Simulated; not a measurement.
# Cr2Pb4, r2SCAN: a self-consistent calculation at fixed positions

Program: an electronic-structure code (development build), plane waves with its own PAW datasets. The cell is strained, with displaced atoms. It was generated, and needn't be a real material.

## Input

Lengths are in Å, energies in eV and positions fractional. Keys for the starting density, mixing and convergence are left out.

```yaml
crystal:
  lattice:
    - [-0.004423, 5.812163, -6.2e-05]
    - [7.181161, -2.911536, -0.016852]
    - [3.123952, -0.002291, -6.638826]
  atoms:
    - { symbol: Cr, position: [0.816181, 0.640782, 0.601114] }
    - { symbol: Cr, position: [0.198296, 0.329991, 0.331758] }
    - { symbol: Pb, position: [0.216517, 0.31794, 0.892111] }
    - { symbol: Pb, position: [0.817399, 0.670434, 0.157736] }
    - { symbol: Pb, position: [0.492182, 0.075578, 0.698104] }
    - { symbol: Pb, position: [0.496798, 0.938447, 0.301194] }
kpoints:
  mp_grid: { grid: [4, 3, 3], shift: [0.0, 0.5, 0.5] }
magnetization:
  spin_polarized: false
scf:
  occupations: { method: fermi_dirac, width: 0.0105 }
  lower_state_search: "off"
hamiltonian:
  pseudopotentials: { kind: paw }
  xc: r2scan
basis:
  ecutwfc: 500
```

## Result

- Free energy: -54434.6449 eV per cell, -9072.4408 eV per atom (its zero depends on the PAW datasets)
- Energy extrapolated to zero smearing: -54434.6435 eV per cell
- Valence electrons: 84
- k-points at the start of the run: 19
- Spin: not polarised

Electrons near each atom are the smooth valence density's integral over a sphere (radii in Å: Cr 1.40, Pb 1.40). The spheres may overlap, only waves up to 11 Å⁻¹ are summed, and the values aren't ionic charges.

| Atom | Electrons |
|---|---|
| Cr 1 | 12.57 |
| Cr 2 | 12.56 |
| Pb 3 | 11.84 |
| Pb 4 | 11.85 |
| Pb 5 | 11.82 |
| Pb 6 | 11.82 |

Long-wave Fourier components of the smooth valence density, as its integral over the cell times exp(-iG·r), in electrons:

| h k l | d, Å | Re | Im |
|---|---|---|---|
| 0 0 1 | 6.631 | -8.12 | -6.10 |
| 0 1 0 | 6.489 | -3.08 | -2.66 |
| 0 1 1 | 6.131 | 5.10 | -2.97 |
| 1 -1 0 | 5.307 | 9.27 | -5.72 |
| 1 0 0 | 5.302 | -6.71 | -1.89 |
| 1 -1 -1 | 4.550 | -3.16 | 7.92 |
| 1 0 1 | 4.547 | 3.92 | -8.23 |
| 0 1 -1 | 3.881 | -9.39 | -5.46 |
| 1 -1 1 | 3.830 | 16.9 | 1.67 |
| 1 0 -1 | 3.827 | 5.98 | -2.76 |
| 0 1 2 | 3.653 | 14.6 | 5.40 |
| 1 -2 -1 | 3.631 | -4.09 | -6.79 |
| 1 1 1 | 3.626 | 1.37 | 7.44 |
| 0 2 1 | 3.581 | 9.34 | 8.23 |

This state isn't known to be the ground state.
